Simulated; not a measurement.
# SrZrO3, a composed functional: a self-consistent calculation at fixed positions

Program: an electronic-structure code (development build), plane waves with its own PAW datasets. The cell is strained, with displaced atoms. It was generated, and needn't be a real material.

## Input

Lengths are in Å, energies in eV and positions fractional. Keys for the starting density, mixing and convergence are left out.

```yaml
crystal:
  lattice:
    - [4.076782, -0.038946, -0.175615]
    - [-0.038946, 4.225908, -0.082387]
    - [-0.175615, -0.082387, 4.327646]
  atoms:
    - { symbol: Sr, position: [0.00642, 0.002607, 0.994689] }
    - { symbol: Zr, position: [0.502449, 0.507054, 0.50255] }
    - { symbol: O, position: [0.491462, 0.496728, 0.001631] }
    - { symbol: O, position: [0.00603, 0.503727, 0.484338] }
    - { symbol: O, position: [0.523484, 0.983988, 0.494544] }
kpoints:
  mp_grid: { grid: [5, 4, 4], shift: [0.5, 0.0, 0.5] }
magnetization:
  spin_polarized: false
scf:
  occupations: { method: fermi_dirac }
  lower_state_search: "off"
hamiltonian:
  pseudopotentials: { kind: paw }
  xc:
    exchange: { pbe: { weight: 1.0, kappa: 0.622, mu: 0.1124 } }
    correlation: lda
basis:
  ecutwfc: 420
```

## Result

- Free energy: -9384.2416 eV per cell, -1876.8483 eV per atom (its zero depends on the PAW datasets)
- Energy extrapolated to zero smearing: -9384.2416 eV per cell
- Valence electrons: 40
- k-points at the start of the run: 40
- Spin: not polarised

Electrons near each atom are the smooth valence density's integral over a sphere (radii in Å: Sr 1.40, Zr 1.40, O 0.95). The spheres may overlap, only waves up to 11 Å⁻¹ are summed, and the values aren't ionic charges.

| Atom | Electrons |
|---|---|
| Sr 1 | 7.95 |
| Zr 2 | 10.46 |
| O 3 | 5.68 |
| O 4 | 5.76 |
| O 5 | 5.72 |

Long-wave Fourier components of the smooth valence density, as the integral over the cell of the density times exp(-iG·r), in electrons:

| h k l | d, Å | Re | Im |
|---|---|---|---|
| 0 0 1 | 4.314 | -6.96 | -0.43 |
| 0 1 0 | 4.223 | -6.96 | 0.81 |
| 1 0 0 | 4.066 | -6.78 | 0.16 |
| 1 0 -1 | 3.091 | 6.11 | -0.85 |
| 0 1 -1 | 3.079 | 6.10 | -1.44 |
| 1 -1 0 | 2.960 | 5.92 | 1.41 |
| 0 1 1 | 2.959 | 5.82 | -0.60 |
| 1 1 0 | 2.898 | 5.59 | 0.23 |
| 1 0 1 | 2.842 | 5.43 | -1.17 |
| 1 1 -1 | 2.509 | 10.8 | -0.74 |
| 1 -1 -1 | 2.480 | 10.6 | -1.80 |
| 1 -1 1 | 2.404 | 10.3 | -0.44 |
| 1 1 1 | 2.314 | 9.93 | 0.57 |
| 0 0 2 | 2.157 | 16.5 | 0.88 |

This state isn't known to be the ground state.
